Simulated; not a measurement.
# SnMnCo2, PBE0: a self-consistent calculation at fixed positions

Program: an electronic-structure code (development build), plane waves with its own PAW datasets. The cell matches entry 1525316 of the Crystallography Open Database, at 0.997 times its volume per atom.

## Input

Lengths are in Å, energies in eV and positions fractional. Keys for the starting density, mixing and convergence are left out.

```yaml
crystal:
  lattice:
    - [0.0, 3.002158, 3.002158]
    - [3.002158, 0.0, 3.002158]
    - [3.002158, 3.002158, 0.0]
  atoms:
    - { symbol: Sn, position: [0.5, 0.5, 0.5] }
    - { symbol: Mn, position: [0.0, 0.0, 0.0] }
    - { symbol: Co, position: [0.25, 0.25, 0.25] }
    - { symbol: Co, position: [0.75, 0.75, 0.75] }
kpoints:
  mp_grid: { grid: [3, 3, 3], shift: [0, 0, 0] }
magnetization:
  spin_polarized: false
scf:
  occupations: { method: fermi_dirac }
hamiltonian:
  pseudopotentials: { kind: paw }
  xc: pbe0
basis:
  ecutwfc: 420
```

## Result

The hybrid ran on the mesh above. Its free energy and density were then corrected to a 5×5×5 mesh, by adding the change that a PBE run showed between the two meshes.

- Free energy: -20169.4830 eV per cell, -5042.3707 eV per atom (its zero depends on the PAW datasets)
- Valence electrons: 63
- k-points at the start of the run: 4
- Spin: not polarised

Electrons near each atom are the smooth valence density's integral over a sphere (radii in Å: Sn 1.40, Mn 1.40, Co 1.39). The spheres may overlap, only waves up to 11 Å⁻¹ are summed, and the values aren't ionic charges.

| Atom | Electrons |
|---|---|
| Sn 1 | 12.62 |
| Mn 2 | 14.53 |
| Co 3 | 16.94 |
| Co 4 | 16.94 |

Long-wave Fourier components of the smooth valence density, as its integral over the cell times exp(-iG·r), in electrons:

| h k l | d, Å | Re | Im |
|---|---|---|---|
| 0 0 1 | 3.467 | 2.12 | 0.00 |
| 0 1 0 | 3.467 | 2.12 | 0.00 |
| 1 0 0 | 3.467 | 2.12 | 0.00 |
| 1 1 1 | 3.467 | 2.12 | 0.00 |
| 0 1 1 | 3.002 | -6.88 | 0.00 |
| 1 0 1 | 3.002 | -6.88 | 0.00 |
| 1 1 0 | 3.002 | -6.88 | 0.00 |
| 0 1 -1 | 2.123 | 33.8 | 0.00 |
| 1 0 -1 | 2.123 | 33.8 | 0.00 |
| 1 1 2 | 2.123 | 33.8 | 0.00 |
| 1 2 1 | 2.123 | 33.8 | 0.00 |
| 1 -1 0 | 2.123 | 33.8 | 0.00 |
| 2 1 1 | 2.123 | 33.8 | 0.00 |
| 1 1 -1 | 1.810 | 2.16 | 0.00 |

This state isn't known to be the ground state.
